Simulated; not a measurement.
# RhTe6O2, r2SCAN: a self-consistent calculation at fixed positions

Program: an electronic-structure code (development build), plane waves with its own PAW datasets. The cell is a known structure type with other elements put in, then strained and with its atoms displaced. It was generated, and needn't be a real material.

## Input

Lengths are in Å, energies in eV and positions fractional. Keys for the starting density, mixing and convergence are left out.

```yaml
crystal:
  lattice:
    - [6.847391, -0.050535, 0.002536]
    - [1.411857, 6.528225, 0.151088]
    - [0.03392, 1.486012, 6.746987]
  atoms:
    - { symbol: Rh, position: [0.97765, 0.015176, 0.986343] }
    - { symbol: Te, position: [0.088724, 0.229209, 0.688084] }
    - { symbol: Te, position: [0.900064, 0.749873, 0.321699] }
    - { symbol: O, position: [0.557326, 0.587851, 0.540192] }
    - { symbol: O, position: [0.469225, 0.402026, 0.462286] }
    - { symbol: Te, position: [0.226965, 0.679671, 0.889669] }
    - { symbol: Te, position: [0.785741, 0.30462, 0.111998] }
    - { symbol: Te, position: [0.293091, 0.060965, 0.211888] }
    - { symbol: Te, position: [0.719096, 0.957867, 0.793023] }
kpoints:
  mp_grid: { grid: [3, 3, 3], shift: [0.5, 0.0, 0.5] }
magnetization:
  spin_polarized: false
scf:
  occupations: { method: fermi_dirac, width: 0.1243 }
  lower_state_search: "off"
hamiltonian:
  pseudopotentials: { kind: paw }
  xc: r2scan
basis:
  ecutwfc: 500
```

## Result

- Free energy: -49509.7399 eV per cell, -5501.0822 eV per atom (its zero depends on the PAW datasets)
- Energy extrapolated to zero smearing: -49509.4520 eV per cell
- Valence electrons: 125
- k-points at the start of the run: 14
- Spin: not polarised

Electrons near each atom are the smooth valence density's integral over a sphere (radii in Å: Rh 1.40, Te 1.40, O 0.95). The spheres may overlap, only waves up to 11 Å⁻¹ are summed, and the values aren't ionic charges.

| Atom | Electrons |
|---|---|
| Rh 1 | 16.75 |
| Te 2 | 13.93 |
| Te 3 | 13.82 |
| O 4 | 5.26 |
| O 5 | 5.26 |
| Te 6 | 13.83 |
| Te 7 | 13.93 |
| Te 8 | 13.82 |
| Te 9 | 13.98 |

Long-wave Fourier components of the smooth valence density, as its integral over the cell times exp(-iG·r), in electrons:

| h k l | d, Å | Re | Im |
|---|---|---|---|
| 0 0 1 | 6.711 | 21.3 | 1.48 |
| 1 0 0 | 6.696 | 26.2 | 3.84 |
| 0 1 0 | 6.353 | 23.0 | -3.66 |
| 0 1 1 | 5.282 | 20.0 | -0.05 |
| 1 1 0 | 5.181 | 16.6 | 0.51 |
| 1 0 -1 | 4.854 | 13.3 | -1.55 |
| 1 0 1 | 4.634 | 21.2 | 2.75 |
| 1 1 1 | 4.456 | 16.8 | 6.38 |
| 1 -1 0 | 4.192 | 16.1 | 3.66 |
| 0 1 -1 | 4.148 | 20.6 | -4.29 |
| 1 -1 -1 | 3.895 | 23.1 | 4.81 |
| 1 1 -1 | 3.820 | 28.9 | -2.81 |
| 0 0 2 | 3.356 | -8.17 | 3.22 |
| 2 0 0 | 3.348 | -10.5 | 5.42 |

This state isn't known to be the ground state.
